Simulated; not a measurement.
# Ba3Tl3O6, r2SCAN: a self-consistent calculation at fixed positions

Program: an electronic-structure code (development build), plane waves with its own PAW datasets. The cell is a known structure type with other elements put in, then strained and with its atoms displaced. It was generated, and needn't be a real material.

## Input

Lengths are in Å, energies in eV and positions fractional. Keys for the starting density, mixing and convergence are left out.

```yaml
crystal:
  lattice:
    - [3.166588, 5.405252, 0.054492]
    - [-3.069601, 5.349257, 0.065168]
    - [-0.012081, 0.078178, 7.130276]
  atoms:
    - { symbol: Ba, position: [0.637344, 0.345941, 0.847808] }
    - { symbol: Ba, position: [0.966753, 0.660956, 0.175317] }
    - { symbol: Ba, position: [0.338604, 0.996602, 0.485021] }
    - { symbol: Tl, position: [0.498013, 0.515746, 0.327304] }
    - { symbol: Tl, position: [0.986127, 0.500746, 0.659952] }
    - { symbol: Tl, position: [0.532874, 0.983198, 0.984483] }
    - { symbol: O, position: [0.403712, 0.789589, 0.149162] }
    - { symbol: O, position: [0.82144, 0.396275, 0.490949] }
    - { symbol: O, position: [0.784449, 0.807265, 0.814958] }
    - { symbol: O, position: [0.182317, 0.239642, 0.866195] }
    - { symbol: O, position: [0.218782, 0.587003, 0.526476] }
    - { symbol: O, position: [0.589994, 0.182429, 0.182462] }
kpoints:
  mp_grid: { grid: [4, 4, 3], shift: [0.5, 0.5, 0.0] }
magnetization:
  spin_polarized: false
scf:
  occupations: { method: fermi_dirac }
  lower_state_search: "off"
hamiltonian:
  pseudopotentials: { kind: paw }
  xc: r2scan
basis:
  ecutwfc: 500
```

## Result

- Free energy: -55673.5719 eV per cell, -4639.4643 eV per atom (its zero depends on the PAW datasets)
- Energy extrapolated to zero smearing: -55673.5086 eV per cell
- Valence electrons: 105
- k-points at the start of the run: 24
- Spin: not polarised

Electrons near each atom are the smooth valence density's integral over a sphere (radii in Å: Ba 1.40, Tl 1.40, O 0.95). The spheres may overlap, only waves up to 11 Å⁻¹ are summed, and the values aren't ionic charges.

| Atom | Electrons |
|---|---|
| Ba 1 | 7.42 |
| Ba 2 | 7.40 |
| Ba 3 | 7.40 |
| Tl 4 | 11.94 |
| Tl 5 | 12.14 |
| Tl 6 | 12.21 |
| O 7 | 5.76 |
| O 8 | 5.75 |
| O 9 | 5.84 |
| O 10 | 5.67 |
| O 11 | 5.71 |
| O 12 | 5.71 |

Long-wave Fourier components of the smooth valence density, as its integral over the cell times exp(-iG·r), in electrons:

| h k l | d, Å | Re | Im |
|---|---|---|---|
| 0 0 1 | 7.129 | 0.63 | -0.38 |
| 1 0 0 | 5.437 | -13.9 | 3.42 |
| 1 1 0 | 5.376 | -15.5 | -0.48 |
| 0 1 0 | 5.352 | -14.2 | 1.88 |
| 1 0 1 | 4.340 | -16.0 | 25.9 |
| 1 1 1 | 4.338 | -9.40 | -10.6 |
| 0 1 1 | 4.310 | 28.5 | -1.01 |
| 1 0 -1 | 4.306 | -8.55 | -10.3 |
| 0 1 -1 | 4.251 | 14.1 | 0.67 |
| 1 1 -1 | 4.247 | -12.1 | 25.7 |
| 0 0 2 | 3.564 | 1.15 | 1.44 |
| 2 1 0 | 3.132 | -19.7 | 1.79 |
| 1 -1 0 | 3.118 | -16.8 | -3.52 |
| 1 2 0 | 3.083 | -15.6 | -4.73 |

This state isn't known to be the ground state.
